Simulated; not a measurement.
# HgRe, a composed functional: a self-consistent calculation at fixed positions

Program: an electronic-structure code (development build), plane waves with its own PAW datasets. The cell is a known structure type with other elements put in, at an estimated volume. It was generated, and needn't be a real material.

## Input

Lengths are in Å, energies in eV and positions fractional. Keys for the starting density, mixing and convergence are left out.

```yaml
crystal:
  lattice:
    - [3.33661781, 0.0, 0.0]
    - [0.0, 3.33661781, 0.0]
    - [0.0, 0.0, 3.33661781]
  atoms:
    - { symbol: Hg, position: [0.0, 0.0, 0.0] }
    - { symbol: Re, position: [0.5, 0.5, 0.5] }
kpoints:
  mp_grid: { grid: [5, 5, 5], shift: [0.5, 0.5, 0.5] }
magnetization:
  spin_polarized: false
scf:
  occupations: { method: methfessel_paxton, width: 0.011 }
  lower_state_search: "off"
hamiltonian:
  pseudopotentials: { kind: paw }
  xc: { exchange: { slater: 0.4, pbe: 0.6 }, correlation: lda }
basis:
  ecutwfc: 420
```

## Result

- Free energy: -24567.0980 eV per cell, -12283.5490 eV per atom (its zero depends on the PAW datasets)
- Energy extrapolated to zero smearing: -24567.0980 eV per cell
- Valence electrons: 35
- k-points at the start of the run: 10
- Spin: not polarised

Electrons near each atom are the smooth valence density's integral over a sphere (radii in Å: Hg 1.40, Re 1.40). The spheres may overlap, only waves up to 11 Å⁻¹ are summed, and the values aren't ionic charges.

| Atom | Electrons |
|---|---|
| Hg 1 | 18.81 |
| Re 2 | 13.33 |

Long-wave Fourier components of the smooth valence density, as its integral over the cell times exp(-iG·r), in electrons:

| h k l | d, Å | Re | Im |
|---|---|---|---|
| 0 0 1 | 3.337 | 4.43 | 0.00 |
| 0 1 0 | 3.337 | 4.43 | 0.00 |
| 1 0 0 | 3.337 | 4.43 | 0.00 |
| 0 1 1 | 2.359 | 15.7 | 0.00 |
| 0 1 -1 | 2.359 | 15.7 | 0.00 |
| 1 0 1 | 2.359 | 15.7 | 0.00 |
| 1 0 -1 | 2.359 | 15.7 | 0.00 |
| 1 1 0 | 2.359 | 15.7 | 0.00 |
| 1 -1 0 | 2.359 | 15.7 | 0.00 |
| 1 1 1 | 1.926 | 3.04 | 0.00 |
| 1 1 -1 | 1.926 | 3.04 | 0.00 |
| 1 -1 1 | 1.926 | 3.04 | 0.00 |
| 1 -1 -1 | 1.926 | 3.04 | 0.00 |
| 0 0 2 | 1.668 | 8.68 | 0.00 |

This state isn't known to be the ground state.
